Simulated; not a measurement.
# Ga4ErMo2, PBE: a self-consistent calculation at fixed positions

Program: an electronic-structure code (development build), plane waves with its own PAW datasets. The cell is a known structure type with other elements put in, then strained and with its atoms displaced. It was generated, and needn't be a real material.

## Input

Lengths are in Å, energies in eV and positions fractional. Keys for the starting density, mixing and convergence are left out.

```yaml
crystal:
  lattice:
    - [-0.034525, -0.032988, 5.435369]
    - [3.32992, -3.394483, 2.716718]
    - [3.391455, 3.421492, -2.76013]
  atoms:
    - { symbol: Ga, position: [0.335461, 0.981532, 0.602195] }
    - { symbol: Ga, position: [0.300428, 0.360948, 0.984918] }
    - { symbol: Ga, position: [0.755705, 0.971606, 0.418235] }
    - { symbol: Ga, position: [0.674213, 0.582274, 0.938786] }
    - { symbol: Er, position: [0.980794, 0.009634, 0.008804] }
    - { symbol: Mo, position: [0.742929, 0.522942, 0.515919] }
    - { symbol: Mo, position: [0.261125, 0.527704, 0.509466] }
kpoints:
  mp_grid: { grid: [4, 4, 4], shift: [0.5, 0.5, 0.0] }
magnetization:
  spin_polarized: false
scf:
  occupations: { method: fermi_dirac }
  lower_state_search: "off"
hamiltonian:
  pseudopotentials: { kind: paw }
  xc: pbe
basis:
  ecutwfc: 420
```

## Result

- Free energy: -37130.9795 eV per cell, -5304.4256 eV per atom (its zero depends on the PAW datasets)
- Energy extrapolated to zero smearing: -37130.6599 eV per cell
- Valence electrons: 102
- k-points at the start of the run: 32
- Spin: not polarised

Electrons near each atom are the smooth valence density's integral over a sphere (radii in Å: Ga 1.40, Er 1.40, Mo 1.40). The spheres may overlap, only waves up to 11 Å⁻¹ are summed, and the values aren't ionic charges.

| Atom | Electrons |
|---|---|
| Ga 1 | 12.38 |
| Ga 2 | 12.13 |
| Ga 3 | 12.20 |
| Ga 4 | 12.42 |
| Er 5 | 20.05 |
| Mo 6 | 12.73 |
| Mo 7 | 12.76 |

Long-wave Fourier components of the smooth valence density, as its integral over the cell times exp(-iG·r), in electrons:

| h k l | d, Å | Re | Im |
|---|---|---|---|
| 0 0 1 | 4.793 | -0.83 | 7.16 |
| 0 1 0 | 4.755 | 1.78 | 2.62 |
| 1 1 -1 | 4.266 | 0.13 | 2.50 |
| 1 0 -1 | 4.253 | 6.92 | 5.54 |
| 1 0 0 | 4.216 | 2.91 | 2.95 |
| 1 1 0 | 4.200 | 6.97 | 0.03 |
| 0 1 -1 | 3.391 | 3.90 | -4.17 |
| 0 1 1 | 3.360 | 1.39 | -14.0 |
| 2 1 -1 | 2.717 | 32.9 | 0.22 |
| 1 1 -2 | 2.670 | 18.5 | 4.22 |
| 1 0 -2 | 2.659 | 23.1 | 1.44 |
| 1 2 -1 | 2.644 | 25.3 | 3.07 |
| 1 -1 -1 | 2.634 | 19.4 | 0.50 |
| 1 -1 0 | 2.633 | 25.1 | 2.54 |

This state isn't known to be the ground state.
